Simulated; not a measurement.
# Ba4Mg8, r2SCAN: a self-consistent calculation at fixed positions

Program: an electronic-structure code (development build), plane waves with its own PAW datasets. The cell is strained, with displaced atoms. It was generated, and needn't be a real material.

## Input

Lengths are in Å, energies in eV and positions fractional. Keys for the starting density, mixing and convergence are left out.

```yaml
crystal:
  lattice:
    - [3.290203, 5.66703, 0.118056]
    - [-3.251952, 5.644945, 0.136078]
    - [-0.028647, 0.233223, 10.324713]
  atoms:
    - { symbol: Ba, position: [0.33742, 0.337978, 0.061331] }
    - { symbol: Ba, position: [0.665004, 0.671657, 0.557597] }
    - { symbol: Ba, position: [0.337895, 0.331792, 0.439643] }
    - { symbol: Ba, position: [0.664319, 0.672878, 0.947287] }
    - { symbol: Mg, position: [0.005859, 0.001743, 0.001454] }
    - { symbol: Mg, position: [0.995023, 0.002012, 0.500043] }
    - { symbol: Mg, position: [0.84149, 0.847082, 0.253936] }
    - { symbol: Mg, position: [0.162954, 0.666622, 0.751867] }
    - { symbol: Mg, position: [0.339656, 0.82928, 0.256374] }
    - { symbol: Mg, position: [0.151587, 0.17373, 0.748325] }
    - { symbol: Mg, position: [0.836386, 0.32357, 0.243742] }
    - { symbol: Mg, position: [0.684039, 0.155686, 0.752189] }
kpoints:
  mp_grid: { grid: [3, 3, 2], shift: [0.0, 0.5, 0.0] }
magnetization:
  spin_polarized: false
scf:
  occupations: { method: fermi_dirac }
  lower_state_search: "off"
hamiltonian:
  pseudopotentials: { kind: paw }
  xc: r2scan
basis:
  ecutwfc: 500
```

## Result

- Free energy: -39270.0749 eV per cell, -3272.5062 eV per atom (its zero depends on the PAW datasets)
- Energy extrapolated to zero smearing: -39269.9114 eV per cell
- Valence electrons: 120
- k-points at the start of the run: 10
- Spin: not polarised

Electrons near each atom are the smooth valence density's integral over a sphere (radii in Å: Ba 1.40, Mg 1.40). The spheres may overlap, only waves up to 11 Å⁻¹ are summed, and the values aren't ionic charges.

| Atom | Electrons |
|---|---|
| Ba 1 | 7.39 |
| Ba 2 | 7.39 |
| Ba 3 | 7.39 |
| Ba 4 | 7.38 |
| Mg 5 | 8.86 |
| Mg 6 | 8.86 |
| Mg 7 | 8.85 |
| Mg 8 | 8.83 |
| Mg 9 | 8.84 |
| Mg 10 | 8.83 |
| Mg 11 | 8.85 |
| Mg 12 | 8.84 |

Long-wave Fourier components of the smooth valence density, as its integral over the cell times exp(-iG·r), in electrons:

| h k l | d, Å | Re | Im |
|---|---|---|---|
| 0 0 1 | 10.317 | -0.03 | -0.67 |
| 1 0 0 | 5.679 | 14.0 | 0.92 |
| 1 1 0 | 5.652 | 14.5 | 0.53 |
| 0 1 0 | 5.645 | 13.9 | -0.33 |
| 0 0 2 | 5.158 | -14.9 | 0.17 |
| 1 1 1 | 5.053 | -5.52 | -1.32 |
| 1 0 1 | 5.013 | 6.05 | 1.65 |
| 0 1 1 | 5.011 | 5.51 | -0.91 |
| 1 0 -1 | 4.939 | -5.78 | -1.72 |
| 0 1 -1 | 4.896 | -6.88 | -0.07 |
| 1 1 -1 | 4.865 | 6.40 | 0.42 |
| 1 1 2 | 3.898 | -1.93 | -0.81 |
| 0 1 2 | 3.861 | -1.56 | 1.64 |
| 1 0 2 | 3.852 | -0.67 | -0.92 |

This state isn't known to be the ground state.
